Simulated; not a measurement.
# P4Cd6, r2SCAN: a self-consistent calculation at fixed positions

Program: an electronic-structure code (development build), plane waves with its own PAW datasets. The cell is a crystal's, with a point defect. It was generated, and needn't be a real material.

## Input

Lengths are in Å, energies in eV and positions fractional. Keys for the starting density, mixing and convergence are left out.

```yaml
crystal:
  lattice:
    - [6.094232, 0.064894, -0.111042]
    - [0.064894, 6.060266, -0.09479]
    - [-0.111042, -0.09479, 6.046449]
  atoms:
    - { symbol: P, position: [0.010207, 0.509514, 0.504472] }
    - { symbol: Cd, position: [0.013004, 0.486194, 0.992253] }
    - { symbol: Cd, position: [0.482495, 0.001298, 0.508621] }
    - { symbol: Cd, position: [0.026652, 0.011208, 0.487624] }
    - { symbol: Cd, position: [0.496865, 0.008717, 0.995253] }
    - { symbol: Cd, position: [0.493923, 0.515986, 0.026463] }
    - { symbol: P, position: [0.253265, 0.235419, 0.247081] }
    - { symbol: P, position: [0.267076, 0.77335, 0.755396] }
    - { symbol: Cd, position: [0.737721, 0.753222, 0.226885] }
    - { symbol: P, position: [0.748257, 0.253875, 0.752843] }
kpoints:
  mp_grid: { grid: [3, 3, 3], shift: [0.0, 0.0, 0.0] }
magnetization:
  spin_polarized: false
scf:
  occupations: { method: gaussian, width: 0.0267 }
  lower_state_search: "off"
hamiltonian:
  pseudopotentials: { kind: paw }
  xc: r2scan
basis:
  ecutwfc: 500
```

## Result

- Free energy: -52641.1080 eV per cell, -5264.1108 eV per atom (its zero depends on the PAW datasets)
- Energy extrapolated to zero smearing: -52641.1057 eV per cell
- Valence electrons: 140
- k-points at the start of the run: 14
- Spin: not polarised

Electrons near each atom are the smooth valence density's integral over a sphere (radii in Å: P 1.39, Cd 1.40). The spheres may overlap, only waves up to 11 Å⁻¹ are summed, and the values aren't ionic charges.

| Atom | Electrons |
|---|---|
| P 1 | 4.14 |
| Cd 2 | 18.82 |
| Cd 3 | 18.93 |
| Cd 4 | 18.85 |
| Cd 5 | 19.02 |
| Cd 6 | 18.95 |
| P 7 | 4.59 |
| P 8 | 4.58 |
| Cd 9 | 19.10 |
| P 10 | 4.43 |

Long-wave Fourier components of the smooth valence density, as its integral over the cell times exp(-iG·r), in electrons:

| h k l | d, Å | Re | Im |
|---|---|---|---|
| 1 0 0 | 6.090 | -16.2 | 6.34 |
| 0 1 0 | 6.057 | 15.3 | 12.0 |
| 0 0 1 | 6.041 | 16.7 | -15.6 |
| 1 0 -1 | 4.369 | -31.8 | 2.78 |
| 0 1 -1 | 4.345 | -58.3 | 1.09 |
| 1 1 0 | 4.339 | -32.6 | -7.64 |
| 1 -1 0 | 4.251 | -5.78 | 1.30 |
| 1 0 1 | 4.214 | -6.03 | 6.52 |
| 0 1 1 | 4.213 | -31.3 | 4.39 |
| 1 1 -1 | 3.607 | -13.8 | -12.6 |
| 1 -1 -1 | 3.483 | -12.0 | 33.7 |
| 1 -1 1 | 3.471 | -8.90 | -20.2 |
| 1 1 1 | 3.447 | -15.0 | 19.8 |
| 2 0 0 | 3.045 | 49.5 | -4.06 |

This state isn't known to be the ground state.
